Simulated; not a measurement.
# Fe8Br4, a composed functional: a self-consistent calculation at fixed positions

Program: an electronic-structure code (development build), plane waves with its own PAW datasets. The cell is a known structure type with other elements put in, at an estimated volume. It was generated, and needn't be a real material.

## Input

Lengths are in Å, energies in eV and positions fractional. Keys for the starting density, mixing and convergence are left out.

```yaml
crystal:
  lattice:
    - [3.053284, 5.288443, 0.0]
    - [-3.053284, 5.288443, 0.0]
    - [0.0, 0.0, 9.868001]
  atoms:
    - { symbol: Fe, position: [0.8326, 0.8326, 0.25] }
    - { symbol: Fe, position: [0.1674, 0.6652, 0.75] }
    - { symbol: Fe, position: [0.3348, 0.8326, 0.25] }
    - { symbol: Fe, position: [0.1674, 0.1674, 0.75] }
    - { symbol: Fe, position: [0.8326, 0.3348, 0.25] }
    - { symbol: Fe, position: [0.6652, 0.1674, 0.75] }
    - { symbol: Br, position: [0.3333, 0.3334, 0.06016] }
    - { symbol: Br, position: [0.6666, 0.6667, 0.56016] }
    - { symbol: Br, position: [0.3333, 0.3334, 0.43984] }
    - { symbol: Br, position: [0.6667, 0.6667, 0.93984] }
    - { symbol: Fe, position: [0.0, 0.0, 0.0] }
    - { symbol: Fe, position: [0.0, 0.0, 0.5] }
kpoints:
  mp_grid: { grid: [4, 4, 2], shift: [0.0, 0.0, 0.0] }
magnetization:
  spin_polarized: false
scf:
  occupations: { method: fermi_dirac }
  lower_state_search: "off"
hamiltonian:
  pseudopotentials: { kind: paw }
  xc: { exchange: rpw86, correlation: pbe }
basis:
  ecutwfc: 420
```

## Result

- Free energy: -47291.5674 eV per cell, -3940.9640 eV per atom (its zero depends on the PAW datasets)
- Energy extrapolated to zero smearing: -47290.3689 eV per cell
- Valence electrons: 156
- k-points at the start of the run: 14
- Spin: not polarised

Electrons near each atom are the smooth valence density's integral over a sphere (radii in Å: Fe 1.40, Br 1.40). The spheres may overlap, only waves up to 11 Å⁻¹ are summed, and the values aren't ionic charges.

| Atom | Electrons |
|---|---|
| Fe 1 | 14.84 |
| Fe 2 | 14.84 |
| Fe 3 | 14.84 |
| Fe 4 | 14.84 |
| Fe 5 | 14.84 |
| Fe 6 | 14.84 |
| Br 7 | 5.86 |
| Br 8 | 5.86 |
| Br 9 | 5.86 |
| Br 10 | 5.86 |
| Fe 11 | 14.84 |
| Fe 12 | 14.84 |

Long-wave Fourier components of the smooth valence density, as its integral over the cell times exp(-iG·r), in electrons:

| h k l | d, Å | Re | Im |
|---|---|---|---|
| 0 1 0 | 5.288 | 31.3 | 0.00 |
| 1 0 0 | 5.288 | 31.3 | 0.00 |
| 1 1 0 | 5.288 | 31.3 | 0.00 |
| 0 0 2 | 4.934 | -40.6 | 0.00 |
| 0 1 1 | 4.661 | 17.6 | 0.00 |
| 0 1 -1 | 4.661 | -17.6 | 0.00 |
| 1 0 1 | 4.661 | 17.6 | 0.00 |
| 1 0 -1 | 4.661 | -17.6 | 0.00 |
| 1 1 1 | 4.661 | -17.6 | 0.00 |
| 1 1 -1 | 4.661 | 17.6 | 0.00 |
| 0 1 2 | 3.608 | 7.14 | 0.00 |
| 0 1 -2 | 3.608 | 7.14 | 0.00 |
| 1 0 2 | 3.608 | 7.14 | 0.00 |
| 1 0 -2 | 3.608 | 7.14 | 0.00 |

This state isn't known to be the ground state.
